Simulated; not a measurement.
# H8N4Na4, PBE: a self-consistent calculation at fixed positions

Program: an electronic-structure code (development build), plane waves with its own PAW datasets. The cell matches entry 1527862 of the Crystallography Open Database, at 1.033 times its volume per atom.

## Input

Lengths are in Å, energies in eV and positions fractional. Keys for the starting density, mixing and convergence are left out.

```yaml
crystal:
  lattice:
    - [-4.523773, 0.0, 4.074884]
    - [4.523773, 0.0, 4.074884]
    - [0.0, 5.285571, 4.074884]
  atoms:
    - { symbol: H, position: [0.332, 0.412, 0.886] }
    - { symbol: H, position: [0.298, 0.218, 0.114] }
    - { symbol: H, position: [0.588, 0.668, 0.114] }
    - { symbol: H, position: [0.782, 0.702, 0.886] }
    - { symbol: H, position: [0.418, 0.838, 0.614] }
    - { symbol: H, position: [0.452, 0.032, 0.386] }
    - { symbol: H, position: [0.162, 0.582, 0.386] }
    - { symbol: H, position: [0.968, 0.548, 0.614] }
    - { symbol: "N", position: [0.2365, 0.2365, 0.0] }
    - { symbol: "N", position: [0.7635, 0.7635, 0.0] }
    - { symbol: "N", position: [0.5135, 0.0135, 0.5] }
    - { symbol: "N", position: [0.9865, 0.4865, 0.5] }
    - { symbol: Na, position: [0.8548, 0.8548, 0.2904] }
    - { symbol: Na, position: [0.1452, 0.1452, 0.7096] }
    - { symbol: Na, position: [0.8952, 0.3952, 0.2096] }
    - { symbol: Na, position: [0.6048, 0.1048, 0.7904] }
kpoints:
  mp_grid: { grid: [4, 4, 4], shift: [0.0, 0.0, 0.5] }
magnetization:
  spin_polarized: false
scf:
  occupations: { method: fermi_dirac }
  lower_state_search: "off"
hamiltonian:
  pseudopotentials: { kind: paw }
  xc: pbe
basis:
  ecutwfc: 420
```

## Result

- Free energy: -7612.8941 eV per cell, -475.8059 eV per atom (its zero depends on the PAW datasets)
- Energy extrapolated to zero smearing: -7612.8941 eV per cell
- Valence electrons: 64
- k-points at the start of the run: 15
- Spin: not polarised

Electrons near each atom are the smooth valence density's integral over a sphere (radii in Å: H 0.66, N 1.02, Na 1.40). The spheres may overlap, only waves up to 11 Å⁻¹ are summed, and the values aren't ionic charges.

| Atom | Electrons |
|---|---|
| H 1 | 1.12 |
| H 2 | 1.12 |
| H 3 | 1.12 |
| H 4 | 1.12 |
| H 5 | 1.12 |
| H 6 | 1.12 |
| H 7 | 1.12 |
| H 8 | 1.12 |
| N 9 | 5.38 |
| N 10 | 5.38 |
| N 11 | 5.38 |
| N 12 | 5.38 |
| Na 13 | 8.34 |
| Na 14 | 8.34 |
| Na 15 | 8.34 |
| Na 16 | 8.34 |

Long-wave Fourier components of the smooth valence density, as its integral over the cell times exp(-iG·r), in electrons:

| h k l | d, Å | Re | Im |
|---|---|---|---|
| 0 1 0 | 5.254 | 9.18 | -9.18 |
| 0 1 1 | 5.254 | 9.18 | 9.18 |
| 1 0 0 | 5.254 | 9.18 | 9.18 |
| 1 0 1 | 5.254 | 9.18 | -9.18 |
| 1 -1 1 | 3.437 | 12.4 | 0.00 |
| 1 -1 -1 | 3.437 | 12.4 | 0.00 |
| 1 1 0 | 3.227 | -24.6 | 0.00 |
| 1 1 2 | 3.227 | -24.6 | 0.00 |
| 0 1 2 | 3.046 | -11.8 | 11.8 |
| 0 1 -1 | 3.046 | -11.8 | -11.8 |
| 1 0 2 | 3.046 | -11.8 | -11.8 |
| 1 0 -1 | 3.046 | -11.8 | 11.8 |
| 0 2 1 | 3.028 | 9.82 | 0.00 |
| 2 0 1 | 3.028 | 9.82 | 0.00 |

This state isn't known to be the ground state.
